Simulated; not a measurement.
# F6Nd2Al2, PBE +U: a self-consistent calculation at fixed positions

Program: an electronic-structure code (development build), plane waves with its own PAW datasets. The cell is a known structure type with other elements put in, at an estimated volume. It was generated, and needn't be a real material.

## Input

Lengths are in Å, energies in eV and positions fractional. Keys for the starting density, mixing and convergence are left out.

```yaml
crystal:
  lattice:
    - [2.761617, 1.59442548, 4.48132828]
    - [-2.761617, 1.59442548, 4.48132828]
    - [0.0, -3.18884002, 4.48132828]
  atoms:
    - { symbol: F, position: [0.7943, 0.7057, 0.25] }
    - { symbol: F, position: [0.25, 0.7943, 0.7057] }
    - { symbol: F, position: [0.7057, 0.25, 0.7943] }
    - { symbol: F, position: [0.2057, 0.2943, 0.75] }
    - { symbol: F, position: [0.75, 0.2057, 0.2943] }
    - { symbol: F, position: [0.2943, 0.75, 0.2057] }
    - { symbol: Nd, position: [0.25, 0.25, 0.25], spin: 3.0 }
    - { symbol: Nd, position: [0.75, 0.75, 0.75], spin: 3.0 }
    - { symbol: Al, position: [0.0, 0.0, 0.0] }
    - { symbol: Al, position: [0.5, 0.5, 0.5] }
kpoints:
  mp_grid: { grid: [4, 4, 4], shift: [0.0, 0.0, 0.0] }
magnetization:
  spin_polarized: true
scf:
  occupations: { method: tetrahedron }
hamiltonian:
  pseudopotentials: { kind: paw }
  xc: pbe
  hubbard:
    projectors: all-electron-ortho-atomic
    sites: [{ species: Nd, l: f, u: 3.44, j: 0.72 }]
total_charge: 1
basis:
  ecutwfc: 420
```

## Result

- Free energy: -20605.6777 eV per cell, -2060.5678 eV per atom (its zero depends on the PAW datasets)
- Valence electrons: 75
- k-points at the start of the run: 36 (the crystal's symmetry wasn't imposed)
- Spin: collinear
- Total spin moment of the cell: about 9.1 μB

Electrons near each atom are the smooth valence density's integral over a sphere (radii in Å: F 0.96, Nd 1.40, Al 1.40). The spheres may overlap, only waves up to 11 Å⁻¹ are summed, and the values aren't ionic charges. The spin moments are the program's own, from other spheres that don't overlap.

| Atom | Electrons | Spin moment, μB |
|---|---|---|
| F 1 | 6.77 | 0.02 |
| F 2 | 6.77 | 0.02 |
| F 3 | 6.77 | 0.02 |
| F 4 | 6.77 | 0.02 |
| F 5 | 6.77 | 0.02 |
| F 6 | 6.77 | 0.02 |
| Nd 7 | 11.75 | 3.79 |
| Nd 8 | 11.75 | 3.79 |
| Al 9 | 3.05 | 0.02 |
| Al 10 | 3.05 | 0.02 |

Long-wave Fourier components of the smooth valence density, as its integral over the cell times exp(-iG·r), in electrons:

| h k l | d, Å | Re | Im |
|---|---|---|---|
| 1 1 0 | 3.897 | -4.43 | 0.01 |
| 0 1 1 | 3.897 | -4.43 | 0.01 |
| 1 0 1 | 3.897 | -4.43 | 0.01 |
| 0 1 -1 | 2.762 | 1.79 | 0.00 |
| 1 0 -1 | 2.762 | 1.79 | 0.00 |
| 1 -1 0 | 2.762 | 1.79 | 0.00 |
| 1 2 1 | 2.750 | 3.24 | -0.02 |
| 2 1 1 | 2.750 | 3.24 | -0.02 |
| 1 1 2 | 2.750 | 3.24 | -0.02 |
| 1 2 0 | 2.351 | 10.0 | 0.00 |
| 2 1 0 | 2.351 | -10.0 | 0.00 |
| 0 1 2 | 2.351 | 10.0 | 0.00 |
| 1 0 2 | 2.351 | -10.0 | 0.00 |
| 0 2 1 | 2.351 | -10.0 | 0.00 |

This state isn't known to be the ground state. An open f shell has many self-consistent states, and a run often ends in a higher one.
